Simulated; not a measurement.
# ReBr2, a composed functional: a self-consistent calculation at fixed positions

Program: an electronic-structure code (development build), plane waves with its own PAW datasets. The cell is a known structure type with other elements put in, at an estimated volume. It was generated, and needn't be a real material.

## Input

Lengths are in Å, energies in eV and positions fractional. Keys for the starting density, mixing and convergence are left out.

```yaml
crystal:
  lattice:
    - [1.107267, -3.687212, 0.0]
    - [0.0, 2.009858, -3.283609]
    - [6.692861, 0.0, 0.0]
  atoms:
    - { symbol: Re, position: [0.0, 0.0, 0.0] }
    - { symbol: Br, position: [0.5, 0.75, 0.75] }
    - { symbol: Br, position: [0.5, 0.25, 0.25] }
kpoints:
  mp_grid: { grid: [6, 6, 3], shift: [0.5, 0.0, 0.0] }
magnetization:
  spin_polarized: false
scf:
  occupations: { method: fermi_dirac, width: 0.0827 }
  lower_state_search: "off"
hamiltonian:
  pseudopotentials: { kind: paw }
  xc: { exchange: r2scan, correlation: pbe }
basis:
  ecutwfc: 500
```

## Result

- Free energy: -16461.8419 eV per cell, -5487.2806 eV per atom (its zero depends on the PAW datasets)
- Energy extrapolated to zero smearing: -16461.7822 eV per cell
- Valence electrons: 29
- k-points at the start of the run: 33
- Spin: not polarised

Electrons near each atom are the smooth valence density's integral over a sphere (radii in Å: Re 1.40, Br 1.40). The spheres may overlap, only waves up to 11 Å⁻¹ are summed, and the values aren't ionic charges.

| Atom | Electrons |
|---|---|
| Re 1 | 13.24 |
| Br 2 | 6.12 |
| Br 3 | 6.12 |

Long-wave Fourier components of the smooth valence density, as its integral over the cell times exp(-iG·r), in electrons:

| h k l | d, Å | Re | Im |
|---|---|---|---|
| 0 0 1 | 6.313 | 12.9 | 0.00 |
| 1 0 1 | 3.284 | 8.98 | 0.00 |
| 1 -1 0 | 3.284 | 8.98 | 0.00 |
| 0 1 0 | 3.284 | 8.98 | 0.00 |
| 0 0 2 | 3.156 | 2.49 | 0.00 |
| 1 0 0 | 3.145 | 2.49 | 0.00 |
| 1 -1 1 | 3.145 | 2.49 | 0.00 |
| 0 1 1 | 3.145 | 2.49 | 0.00 |
| 1 -1 -1 | 2.726 | 11.9 | 0.00 |
| 0 1 -1 | 2.726 | 11.9 | 0.00 |
| 1 0 2 | 2.726 | 11.9 | 0.00 |
| 1 0 -1 | 2.503 | 6.62 | 0.00 |
| 0 1 2 | 2.503 | 6.62 | 0.00 |
| 1 -1 2 | 2.503 | 6.62 | 0.00 |

This state isn't known to be the ground state.
